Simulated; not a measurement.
# Pt2CdSr2, a composed functional: a self-consistent calculation at fixed positions

Program: an electronic-structure code (development build), plane waves with its own PAW datasets. The cell is strained, with displaced atoms. It was generated, and needn't be a real material.

## Input

Lengths are in Å, energies in eV and positions fractional. Keys for the starting density, mixing and convergence are left out.

```yaml
crystal:
  lattice:
    - [-2.397575, 2.951276, 4.710379]
    - [4.517625, 0.054666, -0.173047]
    - [2.468733, 2.963152, -4.682736]
  atoms:
    - { symbol: Pt, position: [0.743604, 0.496993, 0.739083] }
    - { symbol: Pt, position: [0.262261, 0.480794, 0.269745] }
    - { symbol: Cd, position: [0.986223, 0.987866, 0.003347] }
    - { symbol: Sr, position: [0.668127, 0.172489, 0.305167] }
    - { symbol: Sr, position: [0.307843, 0.805684, 0.709769] }
kpoints:
  mp_grid: { grid: [4, 5, 4], shift: [0.5, 0.0, 0.5] }
magnetization:
  spin_polarized: false
scf:
  occupations: { method: fermi_dirac }
  lower_state_search: "off"
hamiltonian:
  pseudopotentials: { kind: paw }
  xc:
    exchange: { pbe: { weight: 1.0, kappa: 0.92, mu: 0.1114 } }
    correlation: { pbe: { weight: 1.0, beta: 0.0515 } }
basis:
  ecutwfc: 420
```

## Result

- Free energy: -39860.5915 eV per cell, -7972.1183 eV per atom (its zero depends on the PAW datasets)
- Energy extrapolated to zero smearing: -39860.5505 eV per cell
- Valence electrons: 76
- k-points at the start of the run: 40
- Spin: not polarised

Electrons near each atom are the smooth valence density's integral over a sphere (radii in Å: Pt 1.40, Cd 1.40, Sr 1.40). The spheres may overlap, only waves up to 11 Å⁻¹ are summed, and the values aren't ionic charges.

| Atom | Electrons |
|---|---|
| Pt 1 | 16.95 |
| Pt 2 | 16.93 |
| Cd 3 | 18.91 |
| Sr 4 | 8.10 |
| Sr 5 | 8.10 |

Long-wave Fourier components of the smooth valence density, as its integral over the cell times exp(-iG·r), in electrons:

| h k l | d, Å | Re | Im |
|---|---|---|---|
| 1 0 0 | 4.998 | 9.14 | 1.06 |
| 0 0 1 | 4.950 | 9.90 | -0.09 |
| 1 0 -1 | 4.600 | 35.5 | 0.81 |
| 1 -1 -1 | 4.175 | -7.56 | 2.41 |
| 0 1 0 | 3.931 | -6.11 | -0.33 |
| 0 1 1 | 3.628 | 4.92 | 0.64 |
| 1 -1 0 | 3.542 | 6.51 | -0.16 |
| 1 0 1 | 2.956 | 1.16 | 2.12 |
| 1 -1 -2 | 2.928 | 22.2 | 1.36 |
| 2 -1 -1 | 2.901 | 21.0 | 2.25 |
| 1 1 0 | 2.776 | 18.2 | 2.87 |
| 2 0 -1 | 2.734 | 19.3 | 3.90 |
| 0 1 -1 | 2.721 | 21.4 | 2.21 |
| 1 0 -2 | 2.710 | 16.7 | 2.67 |

This state isn't known to be the ground state.
